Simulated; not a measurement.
# Mg6Sb6Sr3, LDA: a self-consistent calculation at fixed positions

Program: an electronic-structure code (development build), plane waves with its own PAW datasets. The cell is a slab in vacuum. It was generated, and needn't be a real material.

## Input

Lengths are in Å, energies in eV and positions fractional. Keys for the starting density, mixing and convergence are left out.

```yaml
crystal:
  lattice:
    - [4.818119, 0.0, 0.0]
    - [0.119472, 7.956869, 0.0]
    - [0.0, 0.0, 28.22141909]
  atoms:
    - { symbol: Mg, position: [0.248996, 0.630341, 0.30340529] }
    - { symbol: Mg, position: [0.755225, 0.639867, 0.45299356] }
    - { symbol: Mg, position: [0.272481, 0.644659, 0.60072911] }
    - { symbol: Mg, position: [0.257518, 0.373795, 0.40388396] }
    - { symbol: Mg, position: [0.781278, 0.388068, 0.54992151] }
    - { symbol: Mg, position: [0.279996, 0.392259, 0.69518862] }
    - { symbol: Sb, position: [0.249946, 0.263963, 0.30118967] }
    - { symbol: Sb, position: [0.786283, 0.273285, 0.45195753] }
    - { symbol: Sb, position: [0.285132, 0.281526, 0.59868417] }
    - { symbol: Sb, position: [0.258969, 0.750238, 0.40097128] }
    - { symbol: Sb, position: [0.784388, 0.755182, 0.54856407] }
    - { symbol: Sb, position: [0.283408, 0.779777, 0.69881033] }
    - { symbol: Sr, position: [0.75848, 0.998347, 0.35260501] }
    - { symbol: Sr, position: [0.288213, 0.008618, 0.50163499] }
    - { symbol: Sr, position: [0.782936, 0.03392, 0.64875722] }
kpoints:
  mp_grid: { grid: [4, 3, 1], shift: [0.0, 0.5, 0.0] }
magnetization:
  spin_polarized: false
scf:
  occupations: { method: cold, width: 0.1372 }
hamiltonian:
  pseudopotentials: { kind: paw }
  xc: lda
efield:
  axis: 3
  dipole_correction: true
basis:
  ecutwfc: 420
```

## Result

- Free energy: -59762.4472 eV per cell, -3984.1631 eV per atom (its zero depends on the PAW datasets)
- Energy extrapolated to zero smearing: -59762.4375 eV per cell
- Valence electrons: 180
- k-points at the start of the run: 7
- Spin: not polarised

Electrons near each atom are the smooth valence density's integral over a sphere (radii in Å: Mg 1.40, Sb 1.40, Sr 1.40). The spheres may overlap, only waves up to 11 Å⁻¹ are summed, and the values aren't ionic charges.

| Atom | Electrons |
|---|---|
| Mg 1 | 8.72 |
| Mg 2 | 8.85 |
| Mg 3 | 8.84 |
| Mg 4 | 8.85 |
| Mg 5 | 8.86 |
| Mg 6 | 8.72 |
| Sb 7 | 13.03 |
| Sb 8 | 13.24 |
| Sb 9 | 13.26 |
| Sb 10 | 13.22 |
| Sb 11 | 13.24 |
| Sb 12 | 13.03 |
| Sr 13 | 7.96 |
| Sr 14 | 7.97 |
| Sr 15 | 7.97 |

Long-wave Fourier components of the smooth valence density, as its integral over the cell times exp(-iG·r), in electrons:

| h k l | d, Å | Re | Im |
|---|---|---|---|
| 0 0 1 | 28.221 | -126 | 0.55 |
| 0 0 2 | 14.111 | 21.4 | -0.81 |
| 0 0 3 | 9.407 | 31.7 | 0.46 |
| 0 1 0 | 7.957 | -16.1 | 0.84 |
| 0 1 1 | 7.658 | 2.09 | 1.14 |
| 0 1 -1 | 7.658 | 20.8 | -2.43 |
| 0 0 4 | 7.055 | -14.3 | 0.41 |
| 0 1 2 | 6.931 | -1.45 | 0.23 |
| 0 1 -2 | 6.931 | -5.89 | 0.59 |
| 0 1 3 | 6.075 | 11.8 | -3.12 |
| 0 1 -3 | 6.075 | -9.48 | 2.08 |
| 0 0 5 | 5.644 | -8.42 | -1.07 |
| 0 1 4 | 5.279 | -7.67 | 2.46 |
| 0 1 -4 | 5.279 | 5.96 | -1.32 |

This state isn't known to be the ground state.
